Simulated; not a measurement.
# Si, PBE: a self-consistent calculation at fixed positions

Program: an electronic-structure code (development build), plane waves with its own PAW datasets. The cell is a known structure type with other elements put in, then strained and with its atoms displaced. It was generated, and needn't be a real material.

## Input

Lengths are in Å, energies in eV and positions fractional. Keys for the starting density, mixing and convergence are left out.

```yaml
crystal:
  lattice:
    - [0.021217, 2.118382, 2.157577]
    - [2.147905, 0.06076, 2.118034]
    - [2.168299, 2.099233, 0.040366]
  atoms:
    - { symbol: Si, position: [0.000377, 0.003094, 0.0122] }
kpoints:
  mp_grid: { grid: [7, 7, 7], shift: [0.0, 0.0, 0.0] }
magnetization:
  spin_polarized: false
scf:
  occupations: { method: fermi_dirac }
  lower_state_search: "off"
hamiltonian:
  pseudopotentials: { kind: paw }
  xc: pbe
basis:
  ecutwfc: 420
```

## Result

- Free energy: -635.0539 eV per cell, -635.0539 eV per atom (its zero depends on the PAW datasets)
- Energy extrapolated to zero smearing: -635.0464 eV per cell
- Valence electrons: 4
- k-points at the start of the run: 172
- Spin: not polarised

Electrons near each atom are the smooth valence density's integral over a sphere (radii in Å: Si 1.40). The spheres may overlap, only waves up to 11 Å⁻¹ are summed, and the values aren't ionic charges.

| Atom | Electrons |
|---|---|
| Si 1 | 2.91 |

Long-wave Fourier components of the smooth valence density, as its integral over the cell times exp(-iG·r), in electrons:

| h k l | d, Å | Re | Im |
|---|---|---|---|
| 1 1 1 | 2.489 | 0.45 | -0.04 |
| 1 0 0 | 2.456 | 0.42 | 0.00 |
| 0 0 1 | 2.425 | 0.38 | -0.03 |
| 0 1 0 | 2.394 | 0.35 | -0.01 |
| 0 1 1 | 2.147 | 0.12 | -0.01 |
| 1 1 0 | 2.116 | 0.09 | 0.00 |
| 1 0 1 | 2.077 | 0.06 | 0.00 |
| 2 1 1 | 1.512 | -0.13 | 0.01 |
| 1 1 2 | 1.508 | -0.13 | 0.02 |
| 1 0 -1 | 1.507 | -0.14 | -0.01 |
| 1 2 1 | 1.507 | -0.14 | 0.02 |
| 1 -1 0 | 1.478 | -0.14 | 0.00 |
| 0 1 -1 | 1.455 | -0.13 | -0.01 |
| 1 2 2 | 1.301 | -0.12 | 0.02 |

This state isn't known to be the ground state.
